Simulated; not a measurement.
# AgC2N2S2, a composed functional: a self-consistent calculation at fixed positions

Program: an electronic-structure code (development build), plane waves with its own PAW datasets. The cell is a known structure type with other elements put in, then strained and with its atoms displaced. It was generated, and needn't be a real material.

## Input

Lengths are in Å, energies in eV and positions fractional. Keys for the starting density, mixing and convergence are left out.

```yaml
crystal:
  lattice:
    - [4.156265, 0.009941, 0.111382]
    - [1.775586, 5.510753, 0.044764]
    - [0.72509, 1.171611, 5.913729]
  atoms:
    - { symbol: Ag, position: [0.997114, 0.005828, 0.998488] }
    - { symbol: C, position: [0.226155, 0.514159, 0.788939] }
    - { symbol: C, position: [0.778881, 0.479459, 0.213475] }
    - { symbol: "N", position: [0.836333, 0.281541, 0.160378] }
    - { symbol: "N", position: [0.163185, 0.710651, 0.83673] }
    - { symbol: S, position: [0.322177, 0.227035, 0.718229] }
    - { symbol: S, position: [0.679241, 0.776149, 0.283066] }
kpoints:
  mp_grid: { grid: [3, 2, 2], shift: [0, 0, 0] }
magnetization:
  spin_polarized: false
scf:
  occupations: { method: gaussian, width: 0.0129 }
hamiltonian:
  pseudopotentials: { kind: paw }
  xc:
    exchange: hjs_pbesol
    correlation: pbesol
    exx: { coeff: 0.236, omega: 0.197 }
basis:
  ecutwfc: 420
```

## Result

The hybrid ran on the mesh above. Its free energy and density were then corrected to a 5×4×3 mesh, by adding the change that a PBEsol run showed between the two meshes.

- Free energy: -10574.8591 eV per cell, -1510.6942 eV per atom (its zero depends on the PAW datasets)
- Valence electrons: 49
- k-points at the start of the run: 8
- Spin: not polarised

Electrons near each atom are the smooth valence density's integral over a sphere (radii in Å: Ag 1.40, C 1.06, N 1.02, S 1.32). The spheres may overlap, only waves up to 11 Å⁻¹ are summed, and the values aren't ionic charges.

| Atom | Electrons |
|---|---|
| Ag 1 | 18.40 |
| C 2 | 4.67 |
| C 3 | 4.51 |
| N 4 | 5.31 |
| N 5 | 5.33 |
| S 6 | 5.50 |
| S 7 | 5.41 |

Long-wave Fourier components of the smooth valence density, as its integral over the cell times exp(-iG·r), in electrons:

| h k l | d, Å | Re | Im |
|---|---|---|---|
| 0 0 1 | 5.893 | 21.2 | 0.21 |
| 0 1 0 | 5.402 | 9.40 | -0.78 |
| 0 1 1 | 4.434 | 13.2 | -0.82 |
| 1 0 0 | 3.941 | 16.6 | 0.25 |
| 1 1 0 | 3.733 | 13.0 | -0.01 |
| 0 1 -1 | 3.645 | 12.2 | -0.54 |
| 1 1 1 | 3.506 | 6.69 | -0.16 |
| 1 0 1 | 3.407 | 31.6 | 0.29 |
| 1 0 -1 | 3.159 | 1.16 | 0.17 |
| 0 0 2 | 2.946 | 1.20 | 0.28 |
| 1 1 -1 | 2.889 | 24.7 | -0.20 |
| 0 1 2 | 2.828 | 8.12 | -0.37 |
| 1 -1 0 | 2.822 | 8.63 | 0.87 |
| 0 2 0 | 2.701 | 5.51 | -0.90 |

This state isn't known to be the ground state.
